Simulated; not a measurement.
# N4Be4Ca2, PBE: a self-consistent calculation at fixed positions

Program: an electronic-structure code (development build), plane waves with its own PAW datasets. The cell is strained, with displaced atoms. It was generated, and needn't be a real material. It carries a charge of -2 e.

## Input

Lengths are in Å, energies in eV and positions fractional. Keys for the starting density, mixing and convergence are left out.

```yaml
crystal:
  lattice:
    - [-2.710344, 2.74473, 3.362872]
    - [2.731051, -2.731632, 3.369024]
    - [2.688455, 2.709743, -3.352284]
  atoms:
    - { symbol: "N", position: [0.329682, 0.829965, 0.161431] }
    - { symbol: "N", position: [0.833005, 0.670529, 0.496901] }
    - { symbol: "N", position: [0.663302, 0.174421, 0.840105] }
    - { symbol: "N", position: [0.169625, 0.330385, 0.499821] }
    - { symbol: Be, position: [0.881549, 0.384121, 0.260407] }
    - { symbol: Be, position: [0.3816, 0.118607, 0.496904] }
    - { symbol: Be, position: [0.115535, 0.623927, 0.739457] }
    - { symbol: Be, position: [0.620521, 0.885958, 0.504296] }
    - { symbol: Ca, position: [0.238201, 0.247929, 0.993815] }
    - { symbol: Ca, position: [0.746322, 0.741705, 0.996254] }
kpoints:
  mp_grid: { grid: [4, 4, 5], shift: [0.0, 0.5, 0.0] }
magnetization:
  spin_polarized: false
scf:
  occupations: { method: fermi_dirac, width: 0.1163 }
  lower_state_search: "off"
hamiltonian:
  pseudopotentials: { kind: paw }
  xc: pbe
total_charge: -2
basis:
  ecutwfc: 420
```

## Result

- Free energy: -5528.9951 eV per cell, -552.8995 eV per atom (its zero depends on the PAW datasets)
- Energy extrapolated to zero smearing: -5528.9442 eV per cell
- Valence electrons: 50
- k-points at the start of the run: 40
- Spin: not polarised

Electrons near each atom are the smooth valence density's integral over a sphere (radii in Å: N 1.02, Be 1.31, Ca 1.40). The spheres may overlap, only waves up to 11 Å⁻¹ are summed, and the values aren't ionic charges.

| Atom | Electrons |
|---|---|
| N 1 | 5.22 |
| N 2 | 5.22 |
| N 3 | 5.22 |
| N 4 | 5.19 |
| Be 5 | 4.53 |
| Be 6 | 4.56 |
| Be 7 | 4.47 |
| Be 8 | 4.40 |
| Ca 9 | 8.90 |
| Ca 10 | 8.90 |

Long-wave Fourier components of the smooth valence density, as the integral over the cell of the density times exp(-iG·r), in electrons:

| h k l | d, Å | Re | Im |
|---|---|---|---|
| 1 0 0 | 4.246 | 0.32 | -0.09 |
| 0 1 0 | 4.234 | -0.36 | -0.04 |
| 0 1 -1 | 4.230 | -0.60 | -0.03 |
| 1 0 -1 | 4.209 | 0.06 | 0.17 |
| 1 -1 0 | 3.860 | 7.60 | -0.17 |
| 0 0 1 | 3.829 | 7.65 | 0.33 |
| 1 1 -1 | 3.366 | 5.89 | -0.76 |
| 1 -1 1 | 2.727 | 3.74 | 0.37 |
| 1 -1 -1 | 2.710 | 3.47 | -0.25 |
| 0 2 -1 | 2.539 | -13.3 | -0.19 |
| 1 1 0 | 2.537 | -13.4 | -0.68 |
| 2 0 -1 | 2.535 | -13.5 | -1.05 |
| 1 1 -2 | 2.519 | -13.2 | 0.08 |
| 2 -1 0 | 2.298 | 8.05 | 0.11 |

This state isn't known to be the ground state.
